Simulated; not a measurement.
# TiLi8O6, r2SCAN: a self-consistent calculation at fixed positions

Program: an electronic-structure code (development build), plane waves with its own PAW datasets. The cell is a known structure type with other elements put in, at an estimated volume. It was generated, and needn't be a real material.

## Input

Lengths are in Å, energies in eV and positions fractional. Keys for the starting density, mixing and convergence are left out.

```yaml
crystal:
  lattice:
    - [2.67355787, 4.63073536, 0.0]
    - [-2.67355787, 4.63073536, 0.0]
    - [0.0, -3.08715657, 4.98013776]
  atoms:
    - { symbol: Ti, position: [0.0, 0.0, 0.0] }
    - { symbol: Li, position: [0.44, 0.11, 0.33] }
    - { symbol: Li, position: [0.78, 0.44, 0.33] }
    - { symbol: Li, position: [0.11, 0.78, 0.33] }
    - { symbol: Li, position: [0.56, 0.89, 0.67] }
    - { symbol: Li, position: [0.22, 0.56, 0.67] }
    - { symbol: Li, position: [0.89, 0.22, 0.67] }
    - { symbol: Li, position: [0.33, 0.33, 0.99] }
    - { symbol: Li, position: [0.67, 0.67, 0.01] }
    - { symbol: O, position: [0.393, 0.773, 0.249] }
    - { symbol: O, position: [0.083, 0.393, 0.249] }
    - { symbol: O, position: [0.773, 0.083, 0.249] }
    - { symbol: O, position: [0.607, 0.227, 0.751] }
    - { symbol: O, position: [0.917, 0.607, 0.751] }
    - { symbol: O, position: [0.227, 0.917, 0.751] }
kpoints:
  mp_grid: { grid: [4, 4, 4], shift: [0.0, 0.0, 0.0] }
magnetization:
  spin_polarized: false
scf:
  occupations: { method: fermi_dirac }
  lower_state_search: "off"
hamiltonian:
  pseudopotentials: { kind: paw }
  xc: r2scan
basis:
  ecutwfc: 500
```

## Result

- Free energy: -7574.6049 eV per cell, -504.9737 eV per atom (its zero depends on the PAW datasets)
- Energy extrapolated to zero smearing: -7574.6049 eV per cell
- Valence electrons: 72
- k-points at the start of the run: 14
- Spin: not polarised

Electrons near each atom are the smooth valence density's integral over a sphere (radii in Å: Ti 1.40, Li 1.40, O 0.95). The spheres may overlap, only waves up to 11 Å⁻¹ are summed, and the values aren't ionic charges.

| Atom | Electrons |
|---|---|
| Ti 1 | 11.40 |
| Li 2 | 4.66 |
| Li 3 | 4.66 |
| Li 4 | 4.66 |
| Li 5 | 4.66 |
| Li 6 | 4.66 |
| Li 7 | 4.66 |
| Li 8 | 3.09 |
| Li 9 | 3.09 |
| O 10 | 5.77 |
| O 11 | 5.77 |
| O 12 | 5.77 |
| O 13 | 5.77 |
| O 14 | 5.77 |
| O 15 | 5.77 |

Long-wave Fourier components of the smooth valence density, as its integral over the cell times exp(-iG·r), in electrons:

| h k l | d, Å | Re | Im |
|---|---|---|---|
| 0 0 1 | 4.980 | 7.52 | 0.00 |
| 0 1 0 | 4.423 | 9.50 | 0.00 |
| 1 0 0 | 4.423 | 9.50 | 0.00 |
| 1 1 -1 | 4.423 | 9.50 | 0.00 |
| 0 1 -1 | 3.936 | 7.63 | 0.00 |
| 1 0 -1 | 3.936 | 7.63 | 0.00 |
| 1 1 0 | 3.936 | 7.63 | 0.00 |
| 0 1 1 | 2.907 | 4.04 | 0.00 |
| 1 0 1 | 2.907 | 4.04 | 0.00 |
| 1 1 -2 | 2.907 | 4.04 | 0.00 |
| 1 2 -1 | 2.674 | -7.75 | 0.00 |
| 1 -1 0 | 2.674 | -7.75 | 0.00 |
| 2 1 -1 | 2.674 | -7.75 | 0.00 |
| 1 1 1 | 2.511 | 2.15 | 0.00 |

This state isn't known to be the ground state.
